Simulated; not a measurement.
# BeSe, PBE: a self-consistent calculation at fixed positions

Program: an electronic-structure code (development build), plane waves with its own PAW datasets. The cell is strained, with displaced atoms. It was generated, and needn't be a real material.

## Input

Lengths are in Å, energies in eV and positions fractional. Keys for the starting density, mixing and convergence are left out.

```yaml
crystal:
  lattice:
    - [-0.105278, 2.666402, 2.498851]
    - [2.424087, -0.124657, 2.518229]
    - [2.400967, 2.66266, -0.101537]
  atoms:
    - { symbol: Be, position: [0.057155, 0.931123, 0.011559] }
    - { symbol: Se, position: [0.268418, 0.25364, 0.261995] }
kpoints:
  mp_grid: { grid: [6, 6, 6], shift: [0.5, 0.0, 0.0] }
magnetization:
  spin_polarized: false
scf:
  occupations: { method: fermi_dirac }
  lower_state_search: "off"
hamiltonian:
  pseudopotentials: { kind: paw }
  xc: pbe
basis:
  ecutwfc: 420
```

## Result

- Free energy: -5563.1837 eV per cell, -2781.5919 eV per atom (its zero depends on the PAW datasets)
- Energy extrapolated to zero smearing: -5563.1837 eV per cell
- Valence electrons: 18
- k-points at the start of the run: 108
- Spin: not polarised

Electrons near each atom are the smooth valence density's integral over a sphere (radii in Å: Be 1.31, Se 1.40). The spheres may overlap, only waves up to 11 Å⁻¹ are summed, and the values aren't ionic charges.

| Atom | Electrons |
|---|---|
| Be 1 | 2.13 |
| Se 2 | 15.28 |

Long-wave Fourier components of the smooth valence density, as its integral over the cell times exp(-iG·r), in electrons:

| h k l | d, Å | Re | Im |
|---|---|---|---|
| 0 1 0 | 3.031 | 0.26 | -10.8 |
| 1 0 0 | 3.014 | -0.74 | -11.1 |
| 0 0 1 | 3.003 | -0.27 | -11.0 |
| 1 1 1 | 2.850 | 2.70 | 10.3 |
| 1 0 1 | 2.722 | -9.70 | 1.75 |
| 1 1 0 | 2.556 | -9.32 | 1.35 |
| 0 1 1 | 2.462 | -9.12 | 1.01 |
| 0 1 -1 | 1.909 | 7.35 | 0.40 |
| 1 -1 0 | 1.874 | 7.20 | -0.69 |
| 2 1 1 | 1.821 | 6.67 | -2.31 |
| 1 0 -1 | 1.804 | 7.00 | -0.29 |
| 1 1 2 | 1.782 | 6.58 | -1.98 |
| 1 2 1 | 1.744 | 6.45 | -1.59 |
| 1 -1 1 | 1.657 | -1.15 | -6.14 |

This state isn't known to be the ground state.
